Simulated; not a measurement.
# Pd3Tl3Nd3, a composed functional: a self-consistent calculation at fixed positions

Program: an electronic-structure code (development build), plane waves with its own PAW datasets. The cell matches entry 1523609 of the Crystallography Open Database, at 0.984 times its volume per atom.

## Input

Lengths are in Å, energies in eV and positions fractional. Keys for the starting density, mixing and convergence are left out.

```yaml
crystal:
  lattice:
    - [3.884489, 6.728132, 0.0]
    - [-3.884489, 6.728132, 0.0]
    - [0.0, 0.0, 3.881506]
  atoms:
    - { symbol: Pd, position: [0.0, 0.0, 0.5] }
    - { symbol: Tl, position: [0.245, 0.755, 0.0] }
    - { symbol: Tl, position: [0.755, 0.0, 0.0] }
    - { symbol: Tl, position: [0.0, 0.245, 0.0] }
    - { symbol: Nd, position: [0.585, 0.415, 0.5] }
    - { symbol: Nd, position: [0.415, 0.0, 0.5] }
    - { symbol: Nd, position: [0.0, 0.585, 0.5] }
    - { symbol: Pd, position: [0.3333, 0.3334, 0.0] }
    - { symbol: Pd, position: [0.6667, 0.6666, 0.0] }
kpoints:
  mp_grid: { grid: [3, 3, 5], shift: [0.0, 0.0, 0.0] }
magnetization:
  spin_polarized: false
scf:
  occupations: { method: fermi_dirac }
  lower_state_search: standard
hamiltonian:
  pseudopotentials: { kind: paw }
  xc: { exchange: r2scan, correlation: pbe }
basis:
  ecutwfc: 500
```

## Result

- Free energy: -77356.1671 eV per cell, -8595.1297 eV per atom (its zero depends on the PAW datasets)
- Energy extrapolated to zero smearing: -77355.6179 eV per cell
- Valence electrons: 135
- k-points at the start of the run: 23 (the crystal's symmetry wasn't imposed)
- Spin: not polarised

Electrons near each atom are the smooth valence density's integral over a sphere (radii in Å: Pd 1.40, Tl 1.40, Nd 1.40). The spheres may overlap, only waves up to 11 Å⁻¹ are summed, and the values aren't ionic charges.

| Atom | Electrons |
|---|---|
| Pd 1 | 17.53 |
| Tl 2 | 11.48 |
| Tl 3 | 11.48 |
| Tl 4 | 11.48 |
| Nd 5 | 11.54 |
| Nd 6 | 11.54 |
| Nd 7 | 11.54 |
| Pd 8 | 17.38 |
| Pd 9 | 17.38 |

Long-wave Fourier components of the smooth valence density, as its integral over the cell times exp(-iG·r), in electrons:

| h k l | d, Å | Re | Im |
|---|---|---|---|
| 0 1 0 | 6.728 | 3.54 | 0.00 |
| 1 0 0 | 6.728 | 3.55 | 0.00 |
| 1 1 0 | 6.728 | 3.55 | 0.00 |
| 1 -1 0 | 3.885 | 22.6 | 0.78 |
| 1 2 0 | 3.885 | 22.6 | 0.78 |
| 2 1 0 | 3.885 | 22.6 | -0.78 |
| 0 0 1 | 3.881 | 14.4 | 0.00 |
| 0 2 0 | 3.364 | 6.87 | 0.00 |
| 2 0 0 | 3.364 | 6.84 | 0.00 |
| 2 2 0 | 3.364 | 6.84 | 0.00 |
| 0 1 1 | 3.362 | -11.9 | 0.00 |
| 0 1 -1 | 3.362 | -11.9 | 0.00 |
| 1 0 1 | 3.362 | -11.9 | 0.00 |
| 1 0 -1 | 3.362 | -11.9 | 0.00 |

This state isn't known to be the ground state.
